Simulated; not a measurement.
# Rb2Sm2Zn2Se6, a composed functional: a self-consistent calculation at fixed positions

Program: an electronic-structure code (development build), plane waves with its own PAW datasets. The cell is a known structure type with other elements put in, then strained and with its atoms displaced. It was generated, and needn't be a real material.

## Input

Lengths are in Å, energies in eV and positions fractional. Keys for the starting density, mixing and convergence are left out.

```yaml
crystal:
  lattice:
    - [4.20586, 0.056969, 0.002679]
    - [1.995818, -7.859803, 0.002657]
    - [-0.007108, 0.00186, -11.27979]
  atoms:
    - { symbol: Rb, position: [0.713462, 0.528551, 0.74797] }
    - { symbol: Rb, position: [0.251903, 0.497202, 0.230706] }
    - { symbol: Sm, position: [0.979416, 0.999469, 0.008419] }
    - { symbol: Sm, position: [0.989355, 0.982491, 0.497176] }
    - { symbol: Zn, position: [0.45423, 0.073074, 0.730895] }
    - { symbol: Zn, position: [0.525826, 0.924245, 0.252705] }
    - { symbol: Se, position: [0.303877, 0.271688, 0.928167] }
    - { symbol: Se, position: [0.620504, 0.747846, 0.42788] }
    - { symbol: Se, position: [0.675284, 0.732938, 0.047419] }
    - { symbol: Se, position: [0.37525, 0.263154, 0.553555] }
    - { symbol: Se, position: [0.085473, 0.911173, 0.756305] }
    - { symbol: Se, position: [0.956191, 0.113144, 0.245621] }
kpoints:
  mp_grid: { grid: [5, 3, 2], shift: [0.5, 0.5, 0.5] }
magnetization:
  spin_polarized: false
scf:
  occupations: { method: fermi_dirac }
  lower_state_search: "off"
hamiltonian:
  pseudopotentials: { kind: paw }
  xc: { exchange: { rpbe: 0.18, rpw86: 0.82 }, correlation: vwn5 }
basis:
  ecutwfc: 420
```

## Result

- Free energy: -63402.3546 eV per cell, -5283.5295 eV per atom (its zero depends on the PAW datasets)
- Energy extrapolated to zero smearing: -63402.0535 eV per cell
- Valence electrons: 170
- k-points at the start of the run: 15
- Spin: not polarised

Electrons near each atom are the smooth valence density's integral over a sphere (radii in Å: Rb 1.40, Sm 1.40, Zn 1.40, Se 1.40). The spheres may overlap, only waves up to 11 Å⁻¹ are summed, and the values aren't ionic charges.

| Atom | Electrons |
|---|---|
| Rb 1 | 7.45 |
| Rb 2 | 7.44 |
| Sm 3 | 13.65 |
| Sm 4 | 13.62 |
| Zn 5 | 11.33 |
| Zn 6 | 11.24 |
| Se 7 | 14.99 |
| Se 8 | 15.15 |
| Se 9 | 15.04 |
| Se 10 | 15.04 |
| Se 11 | 15.22 |
| Se 12 | 15.15 |

Long-wave Fourier components of the smooth valence density, as its integral over the cell times exp(-iG·r), in electrons:

| h k l | d, Å | Re | Im |
|---|---|---|---|
| 0 0 1 | 11.280 | 0.57 | -0.52 |
| 0 1 0 | 7.886 | 52.0 | 1.19 |
| 0 1 -1 | 6.464 | -16.3 | 0.86 |
| 0 1 1 | 6.462 | 9.78 | 0.29 |
| 0 0 2 | 5.640 | 3.66 | 1.01 |
| 0 1 -2 | 4.588 | -3.92 | 3.08 |
| 0 1 2 | 4.587 | -10.5 | 1.51 |
| 1 0 0 | 4.090 | -3.42 | -3.19 |
| 1 1 0 | 4.036 | -11.5 | -3.88 |
| 0 2 0 | 3.943 | 0.59 | 2.22 |
| 1 0 -1 | 3.847 | -9.36 | 2.68 |
| 1 0 1 | 3.844 | 28.1 | -1.26 |
| 1 1 -1 | 3.801 | 8.26 | -1.91 |
| 1 1 1 | 3.798 | -13.6 | -2.34 |

A later search on this cell and these settings reached a state 1.1 meV per atom lower, so the state above isn't the ground state.
